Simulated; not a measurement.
# CaMgC2O6, a composed functional: a self-consistent calculation at fixed positions

Program: an electronic-structure code (development build), plane waves with its own PAW datasets. The cell matches entry 2105963 of the Crystallography Open Database, at 1.001 times its volume per atom.

## Input

Lengths are in Å, energies in eV and positions fractional. Keys for the starting density, mixing and convergence are left out.

```yaml
crystal:
  lattice:
    - [2.40477184, 1.38839562, 5.34238469]
    - [-2.40477184, 1.38839562, 5.34238469]
    - [0.0, -2.77679124, 5.34238469]
  atoms:
    - { symbol: Ca, position: [0.0, 0.0, 0.0] }
    - { symbol: Mg, position: [0.5, 0.5, 0.5] }
    - { symbol: C, position: [0.24297, 0.24297, 0.24297] }
    - { symbol: C, position: [0.75703, 0.75703, 0.75703] }
    - { symbol: O, position: [0.49179, 0.96172, 0.2787] }
    - { symbol: O, position: [0.2787, 0.49179, 0.96172] }
    - { symbol: O, position: [0.96172, 0.2787, 0.49179] }
    - { symbol: O, position: [0.50821, 0.03828, 0.7213] }
    - { symbol: O, position: [0.7213, 0.50821, 0.03828] }
    - { symbol: O, position: [0.03828, 0.7213, 0.50821] }
kpoints:
  mp_grid: { grid: [5, 5, 5], shift: [0.0, 0.0, 0.0] }
magnetization:
  spin_polarized: false
scf:
  occupations: { method: fermi_dirac }
  lower_state_search: "off"
hamiltonian:
  pseudopotentials: { kind: paw }
  xc: { exchange: { rpw86: 0.23, b88: 0.77 }, correlation: lyp }
basis:
  ecutwfc: 420
```

## Result

- Free energy: -7688.9864 eV per cell, -768.8986 eV per atom (its zero depends on the PAW datasets)
- Energy extrapolated to zero smearing: -7688.9864 eV per cell
- Valence electrons: 64
- k-points at the start of the run: 23
- Spin: not polarised

Electrons near each atom are the smooth valence density's integral over a sphere (radii in Å: Ca 1.40, Mg 1.40, C 1.06, O 0.95). The spheres may overlap, only waves up to 11 Å⁻¹ are summed, and the values aren't ionic charges.

| Atom | Electrons |
|---|---|
| Ca 1 | 8.51 |
| Mg 2 | 9.52 |
| C 3 | 5.99 |
| C 4 | 5.99 |
| O 5 | 6.01 |
| O 6 | 6.01 |
| O 7 | 6.01 |
| O 8 | 6.01 |
| O 9 | 6.01 |
| O 10 | 6.01 |

Long-wave Fourier components of the smooth valence density, as its integral over the cell times exp(-iG·r), in electrons:

| h k l | d, Å | Re | Im |
|---|---|---|---|
| 1 1 1 | 5.342 | -5.24 | 0.00 |
| 1 0 0 | 4.031 | -2.93 | 0.00 |
| 0 0 1 | 4.031 | -2.93 | 0.00 |
| 0 1 0 | 4.031 | -2.93 | 0.00 |
| 1 0 1 | 3.696 | 1.74 | 0.00 |
| 0 1 1 | 3.696 | 1.74 | 0.00 |
| 1 1 0 | 3.696 | 1.74 | 0.00 |
| 2 1 1 | 2.888 | 23.3 | 0.00 |
| 1 1 2 | 2.888 | 23.3 | 0.00 |
| 1 2 1 | 2.888 | 23.3 | 0.00 |
| 2 2 2 | 2.671 | -16.0 | 0.00 |
| 1 2 2 | 2.540 | 1.98 | 0.00 |
| 2 1 2 | 2.540 | 1.98 | 0.00 |
| 2 2 1 | 2.540 | 1.98 | 0.00 |

This state isn't known to be the ground state.
